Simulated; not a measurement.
# YSi2Pt2, PBEsol: a self-consistent calculation at fixed positions

Program: an electronic-structure code (development build), plane waves with its own PAW datasets. The cell is strained, with displaced atoms. It was generated, and needn't be a real material.

## Input

Lengths are in Å, energies in eV and positions fractional. Keys for the starting density, mixing and convergence are left out.

```yaml
crystal:
  lattice:
    - [-0.112759, 3.995516, 0.029669]
    - [4.2212, -0.112759, 0.113265]
    - [1.920643, 1.906389, -4.805382]
  atoms:
    - { symbol: "Y", position: [0.010699, 0.021533, 0.977266] }
    - { symbol: Si, position: [0.382681, 0.372102, 0.258458] }
    - { symbol: Si, position: [0.607391, 0.599985, 0.742223] }
    - { symbol: Pt, position: [0.744796, 0.242706, 0.502763] }
    - { symbol: Pt, position: [0.248509, 0.760848, 0.498581] }
kpoints:
  mp_grid: { grid: [5, 5, 4], shift: [0.0, 0.5, 0.0] }
magnetization:
  spin_polarized: false
scf:
  occupations: { method: fermi_dirac }
  lower_state_search: "off"
hamiltonian:
  pseudopotentials: { kind: paw }
  xc: pbesol
basis:
  ecutwfc: 420
```

## Result

- Free energy: -29810.5103 eV per cell, -5962.1021 eV per atom (its zero depends on the PAW datasets)
- Energy extrapolated to zero smearing: -29810.4628 eV per cell
- Valence electrons: 55
- k-points at the start of the run: 51
- Spin: not polarised

Electrons near each atom are the smooth valence density's integral over a sphere (radii in Å: Y 1.40, Si 1.40, Pt 1.40). The spheres may overlap, only waves up to 11 Å⁻¹ are summed, and the values aren't ionic charges.

| Atom | Electrons |
|---|---|
| Y 1 | 8.92 |
| Si 2 | 4.07 |
| Si 3 | 4.14 |
| Pt 4 | 17.48 |
| Pt 5 | 17.44 |

Long-wave Fourier components of the smooth valence density, as its integral over the cell times exp(-iG·r), in electrons:

| h k l | d, Å | Re | Im |
|---|---|---|---|
| 0 0 1 | 4.871 | -21.7 | 1.27 |
| 0 1 0 | 3.945 | 5.40 | -1.22 |
| 0 1 1 | 3.791 | 3.27 | -0.13 |
| 1 0 0 | 3.715 | 3.51 | -0.54 |
| 1 0 1 | 3.671 | 4.32 | 0.42 |
| 1 -1 0 | 2.981 | -14.3 | -0.48 |
| 1 1 1 | 2.820 | -14.0 | -0.17 |
| 0 1 -1 | 2.643 | 3.95 | -1.14 |
| 1 -1 1 | 2.573 | 22.5 | 1.44 |
| 1 0 -1 | 2.540 | 5.34 | -0.85 |
| 1 -1 -1 | 2.513 | 21.9 | 0.36 |
| 0 1 2 | 2.506 | 5.49 | 0.69 |
| 1 0 2 | 2.498 | 5.09 | 0.92 |
| 1 1 0 | 2.493 | 21.9 | -0.64 |

This state isn't known to be the ground state.
